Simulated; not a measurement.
# HoNi, r2SCAN: a self-consistent calculation at fixed positions

Program: an electronic-structure code (development build), plane waves with its own PAW datasets. The cell is a known structure type with other elements put in, then strained and with its atoms displaced. It was generated, and needn't be a real material.

## Input

Lengths are in Å, energies in eV and positions fractional. Keys for the starting density, mixing and convergence are left out.

```yaml
crystal:
  lattice:
    - [3.249843, -0.005668, -0.002244]
    - [-0.005668, 3.260203, -0.001371]
    - [-0.002244, -0.001371, 3.260393]
  atoms:
    - { symbol: Ho, position: [0.916369, 0.019397, 0.011242] }
    - { symbol: Ni, position: [0.4464, 0.543398, 0.484502] }
kpoints:
  mp_grid: { grid: [6, 6, 6], shift: [0.0, 0.0, 0.5] }
magnetization:
  spin_polarized: false
scf:
  occupations: { method: methfessel_paxton, width: 0.0238 }
hamiltonian:
  pseudopotentials: { kind: paw }
  xc: r2scan
basis:
  ecutwfc: 500
```

## Result

- Free energy: -17173.3601 eV per cell, -8586.6800 eV per atom (its zero depends on the PAW datasets)
- Energy extrapolated to zero smearing: -17173.3602 eV per cell
- Valence electrons: 39
- k-points at the start of the run: 108
- Spin: not polarised

Electrons near each atom are the smooth valence density's integral over a sphere (radii in Å: Ho 1.40, Ni 1.38). The spheres may overlap, only waves up to 11 Å⁻¹ are summed, and the values aren't ionic charges.

| Atom | Electrons |
|---|---|
| Ho 1 | 19.12 |
| Ni 2 | 17.66 |

Long-wave Fourier components of the smooth valence density, as its integral over the cell times exp(-iG·r), in electrons:

| h k l | d, Å | Re | Im |
|---|---|---|---|
| 0 0 1 | 3.260 | 0.10 | -2.40 |
| 0 1 0 | 3.260 | 0.50 | 2.10 |
| 1 0 0 | 3.250 | -1.06 | 2.47 |
| 0 1 -1 | 2.306 | 21.8 | -4.80 |
| 1 -1 0 | 2.306 | 18.3 | 13.3 |
| 0 1 1 | 2.304 | 22.2 | -4.12 |
| 1 0 -1 | 2.303 | 20.4 | 8.87 |
| 1 0 1 | 2.300 | 20.4 | 9.69 |
| 1 1 0 | 2.298 | 21.6 | 5.00 |
| 1 -1 -1 | 1.883 | -2.07 | 0.88 |
| 1 -1 1 | 1.882 | -0.23 | -1.68 |
| 1 1 -1 | 1.879 | -2.14 | 4.30 |
| 1 1 1 | 1.877 | -1.54 | 1.25 |
| 0 0 2 | 1.630 | 15.4 | 0.71 |

This state isn't known to be the ground state.
